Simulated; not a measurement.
# LaYO4, a composed functional: a self-consistent calculation at fixed positions

Program: an electronic-structure code (development build), plane waves with its own PAW datasets. The cell is a known structure type with other elements put in, then strained and with its atoms displaced. It was generated, and needn't be a real material.

## Input

Lengths are in Å, energies in eV and positions fractional. Keys for the starting density, mixing and convergence are left out.

```yaml
crystal:
  lattice:
    - [2.71632, 2.934202, 0.010292]
    - [2.718231, -2.935984, -0.002836]
    - [-0.007836, -0.012864, -5.753417]
  atoms:
    - { symbol: La, position: [0.010808, 0.00632, 0.003375] }
    - { symbol: "Y", position: [0.494757, 0.486129, 0.502753] }
    - { symbol: O, position: [0.491887, 0.993771, 0.756777] }
    - { symbol: O, position: [0.988975, 0.497486, 0.25556] }
    - { symbol: O, position: [0.499368, 0.004181, 0.258533] }
    - { symbol: O, position: [0.997173, 0.493174, 0.750872] }
kpoints:
  mp_grid: { grid: [5, 5, 3], shift: [0.0, 0.5, 0.5] }
magnetization:
  spin_polarized: false
scf:
  occupations: { method: fermi_dirac }
  lower_state_search: "off"
hamiltonian:
  pseudopotentials: { kind: paw }
  xc:
    exchange: { pbe: { weight: 1.0, kappa: 0.854, mu: 0.2638 } }
    correlation: pbe
basis:
  ecutwfc: 420
```

## Result

- Free energy: -12461.5744 eV per cell, -2076.9291 eV per atom (its zero depends on the PAW datasets)
- Energy extrapolated to zero smearing: -12461.4468 eV per cell
- Valence electrons: 46
- k-points at the start of the run: 38
- Spin: not polarised

Electrons near each atom are the smooth valence density's integral over a sphere (radii in Å: La 1.40, Y 1.40, O 0.95). The spheres may overlap, only waves up to 11 Å⁻¹ are summed, and the values aren't ionic charges.

| Atom | Electrons |
|---|---|
| La 1 | 8.27 |
| Y 2 | 8.74 |
| O 3 | 5.56 |
| O 4 | 5.56 |
| O 5 | 5.56 |
| O 6 | 5.56 |

Long-wave Fourier components of the smooth valence density, as its integral over the cell times exp(-iG·r), in electrons:

| h k l | d, Å | Re | Im |
|---|---|---|---|
| 0 0 1 | 5.753 | -0.74 | -0.02 |
| 0 1 0 | 3.989 | -0.82 | -1.07 |
| 1 0 0 | 3.987 | -0.86 | -0.46 |
| 1 0 -1 | 3.285 | 9.91 | 0.04 |
| 0 1 1 | 3.280 | 10.3 | 0.14 |
| 0 1 -1 | 3.277 | 10.7 | 0.54 |
| 1 0 1 | 3.269 | 10.8 | -0.33 |
| 1 -1 0 | 2.935 | -8.75 | -0.71 |
| 0 0 2 | 2.877 | -8.71 | 0.87 |
| 1 1 0 | 2.717 | -8.86 | -0.71 |
| 1 -1 -1 | 2.619 | -0.73 | 0.17 |
| 1 -1 1 | 2.610 | -1.53 | 0.17 |
| 1 1 -1 | 2.460 | -1.52 | -0.82 |
| 1 1 1 | 2.454 | -0.87 | -0.78 |

This state isn't known to be the ground state.
